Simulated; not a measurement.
# Cd8P8, a composed functional: a self-consistent calculation at fixed positions

Program: an electronic-structure code (development build), plane waves with its own PAW datasets. The cell is a known structure type with other elements put in, then strained and with its atoms displaced. It was generated, and needn't be a real material.

## Input

Lengths are in Å, energies in eV and positions fractional. Keys for the starting density, mixing and convergence are left out.

```yaml
crystal:
  lattice:
    - [6.109382, 0.018012, 0.078336]
    - [0.022973, 7.890691, -0.000562]
    - [0.103213, -0.000581, 7.999161]
  atoms:
    - { symbol: Cd, position: [0.447669, 0.112029, 0.856099] }
    - { symbol: Cd, position: [0.049884, 0.869456, 0.374195] }
    - { symbol: Cd, position: [0.967244, 0.390739, 0.132424] }
    - { symbol: Cd, position: [0.565804, 0.623744, 0.621339] }
    - { symbol: Cd, position: [0.547533, 0.880106, 0.13708] }
    - { symbol: Cd, position: [0.954896, 0.099083, 0.627084] }
    - { symbol: Cd, position: [0.055222, 0.619865, 0.860665] }
    - { symbol: Cd, position: [0.467484, 0.382803, 0.370071] }
    - { symbol: P, position: [0.12994, 0.070724, 0.096911] }
    - { symbol: P, position: [0.376544, 0.922177, 0.604593] }
    - { symbol: P, position: [0.656405, 0.436796, 0.872414] }
    - { symbol: P, position: [0.885179, 0.576569, 0.399678] }
    - { symbol: P, position: [0.8684, 0.919813, 0.888276] }
    - { symbol: P, position: [0.644725, 0.07662, 0.394859] }
    - { symbol: P, position: [0.362665, 0.575419, 0.112678] }
    - { symbol: P, position: [0.137036, 0.417807, 0.602147] }
kpoints:
  mp_grid: { grid: [3, 3, 3], shift: [0.0, 0.0, 0.5] }
magnetization:
  spin_polarized: false
scf:
  occupations: { method: fermi_dirac }
  lower_state_search: "off"
hamiltonian:
  pseudopotentials: { kind: paw }
  xc: { exchange: rpw86, correlation: lda }
basis:
  ecutwfc: 420
```

## Result

- Free energy: -73123.1235 eV per cell, -4570.1952 eV per atom (its zero depends on the PAW datasets)
- Energy extrapolated to zero smearing: -73123.1167 eV per cell
- Valence electrons: 200
- k-points at the start of the run: 14
- Spin: not polarised

Electrons near each atom are the smooth valence density's integral over a sphere (radii in Å: Cd 1.40, P 1.39). The spheres may overlap, only waves up to 11 Å⁻¹ are summed, and the values aren't ionic charges.

| Atom | Electrons |
|---|---|
| Cd 1 | 18.71 |
| Cd 2 | 18.75 |
| Cd 3 | 18.71 |
| Cd 4 | 18.79 |
| Cd 5 | 18.70 |
| Cd 6 | 18.76 |
| Cd 7 | 18.74 |
| Cd 8 | 18.74 |
| P 9 | 4.28 |
| P 10 | 4.37 |
| P 11 | 4.26 |
| P 12 | 4.42 |
| P 13 | 4.35 |
| P 14 | 4.34 |
| P 15 | 4.29 |
| P 16 | 4.31 |

Long-wave Fourier components of the smooth valence density, as its integral over the cell times exp(-iG·r), in electrons:

| h k l | d, Å | Re | Im |
|---|---|---|---|
| 0 0 1 | 7.997 | -4.84 | 1.09 |
| 0 1 0 | 7.891 | 0.45 | 5.35 |
| 1 0 0 | 6.108 | 1.50 | 0.38 |
| 0 1 -1 | 5.617 | -0.78 | -4.70 |
| 0 1 1 | 5.616 | -0.75 | 2.09 |
| 1 0 1 | 4.915 | 1.17 | -2.70 |
| 1 1 0 | 4.844 | -2.51 | 1.12 |
| 1 -1 0 | 4.816 | -0.01 | -2.81 |
| 1 0 -1 | 4.795 | 1.25 | -4.82 |
| 1 1 1 | 4.181 | -50.3 | -1.88 |
| 1 -1 1 | 4.164 | -46.8 | 5.63 |
| 1 1 -1 | 4.106 | -49.8 | 0.35 |
| 1 -1 -1 | 4.089 | -52.8 | 2.21 |
| 0 0 2 | 3.999 | -6.14 | -0.29 |

This state isn't known to be the ground state.
